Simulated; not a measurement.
# TlCl, r2SCAN50: a self-consistent calculation at fixed positions

Program: an electronic-structure code (development build), plane waves with its own PAW datasets. The cell is a known structure type with other elements put in, at an estimated volume. It was generated, and needn't be a real material.

## Input

Lengths are in Å, energies in eV and positions fractional. Keys for the starting density, mixing and convergence are left out.

```yaml
crystal:
  lattice:
    - [3.926069, 0.0, 0.0]
    - [0.0, 3.926069, 0.0]
    - [0.0, 0.0, 3.926069]
  atoms:
    - { symbol: Tl, position: [0.0, 0.0, 0.0] }
    - { symbol: Cl, position: [0.5, 0.5, 0.5] }
kpoints:
  mp_grid: { grid: [3, 3, 3], shift: [0, 0, 0] }
magnetization:
  spin_polarized: false
scf:
  occupations: { method: methfessel_paxton, width: 0.2748 }
hamiltonian:
  pseudopotentials: { kind: paw }
  xc: r2scan50
basis:
  ecutwfc: 500
```

## Result

The hybrid ran on the mesh above. Its free energy and density were then corrected to a 5×5×5 mesh, by adding the change that an r2SCAN run showed between the two meshes.

- Free energy: -12538.8158 eV per cell, -6269.4079 eV per atom (its zero depends on the PAW datasets)
- Valence electrons: 20
- k-points at the start of the run: 4
- Spin: not polarised

Electrons near each atom are the smooth valence density's integral over a sphere (radii in Å: Tl 1.40, Cl 1.28). The spheres may overlap, only waves up to 11 Å⁻¹ are summed, and the values aren't ionic charges.

| Atom | Electrons |
|---|---|
| Tl 1 | 11.09 |
| Cl 2 | 6.20 |

Long-wave Fourier components of the smooth valence density, as its integral over the cell times exp(-iG·r), in electrons:

| h k l | d, Å | Re | Im |
|---|---|---|---|
| 0 0 1 | 3.926 | 3.87 | 0.00 |
| 0 1 0 | 3.926 | 3.87 | 0.00 |
| 1 0 0 | 3.926 | 3.87 | 0.00 |
| 0 1 1 | 2.776 | 9.52 | 0.00 |
| 0 1 -1 | 2.776 | 9.52 | 0.00 |
| 1 0 1 | 2.776 | 9.52 | 0.00 |
| 1 0 -1 | 2.776 | 9.52 | 0.00 |
| 1 1 0 | 2.776 | 9.52 | 0.00 |
| 1 -1 0 | 2.776 | 9.52 | 0.00 |
| 1 1 1 | 2.267 | 2.91 | 0.00 |
| 1 1 -1 | 2.267 | 2.91 | 0.00 |
| 1 -1 1 | 2.267 | 2.91 | 0.00 |
| 1 -1 -1 | 2.267 | 2.91 | 0.00 |
| 0 0 2 | 1.963 | 5.00 | 0.00 |

This state isn't known to be the ground state.
